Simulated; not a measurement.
# HoRh2, a composed functional: a self-consistent calculation at fixed positions

Program: an electronic-structure code (development build), plane waves with its own PAW datasets. The cell is a known structure type with other elements put in, then strained and with its atoms displaced. It was generated, and needn't be a real material.

## Input

Lengths are in Å, energies in eV and positions fractional. Keys for the starting density, mixing and convergence are left out.

```yaml
crystal:
  lattice:
    - [-0.002482, 3.833116, -0.001445]
    - [3.836776, -0.002482, 1.0e-06]
    - [1.917145, 1.917084, -4.700764]
  atoms:
    - { symbol: Ho, position: [0.007037, 0.004002, 0.982203] }
    - { symbol: Rh, position: [0.754196, 0.236378, 0.492956] }
    - { symbol: Rh, position: [0.271279, 0.751508, 0.498919] }
kpoints:
  mp_grid: { grid: [5, 5, 4], shift: [0.0, 0.0, 0.5] }
magnetization:
  spin_polarized: false
scf:
  occupations: { method: fermi_dirac, width: 0.0147 }
  lower_state_search: "off"
hamiltonian:
  pseudopotentials: { kind: paw }
  xc:
    exchange: { pbe: { weight: 1.0, kappa: 0.652, mu: 0.1021 } }
    correlation: lda
basis:
  ecutwfc: 420
```

## Result

- Free energy: -23965.9901 eV per cell, -7988.6634 eV per atom (its zero depends on the PAW datasets)
- Energy extrapolated to zero smearing: -23965.9729 eV per cell
- Valence electrons: 55
- k-points at the start of the run: 50
- Spin: not polarised

Electrons near each atom are the smooth valence density's integral over a sphere (radii in Å: Ho 1.40, Rh 1.40). The spheres may overlap, only waves up to 11 Å⁻¹ are summed, and the values aren't ionic charges.

| Atom | Electrons |
|---|---|
| Ho 1 | 18.96 |
| Rh 2 | 16.15 |
| Rh 3 | 16.16 |

Long-wave Fourier components of the smooth valence density, as its integral over the cell times exp(-iG·r), in electrons:

| h k l | d, Å | Re | Im |
|---|---|---|---|
| 0 0 1 | 4.700 | -11.0 | 1.20 |
| 0 1 1 | 3.552 | 13.4 | 1.20 |
| 0 1 0 | 3.552 | 16.2 | -0.34 |
| 1 0 1 | 3.550 | 16.8 | 0.92 |
| 1 0 0 | 3.548 | 13.7 | -0.56 |
| 1 -1 0 | 2.713 | -6.71 | 2.07 |
| 1 1 1 | 2.710 | -6.71 | 0.86 |
| 0 1 2 | 2.427 | 12.8 | 2.40 |
| 0 1 -1 | 2.427 | 10.9 | -1.58 |
| 1 0 2 | 2.427 | 9.75 | 2.10 |
| 1 0 -1 | 2.425 | 12.0 | -1.86 |
| 1 -1 1 | 2.350 | 27.8 | -0.51 |
| 0 0 2 | 2.350 | 27.2 | 3.29 |
| 1 -1 -1 | 2.349 | 27.6 | -3.83 |

This state isn't known to be the ground state.
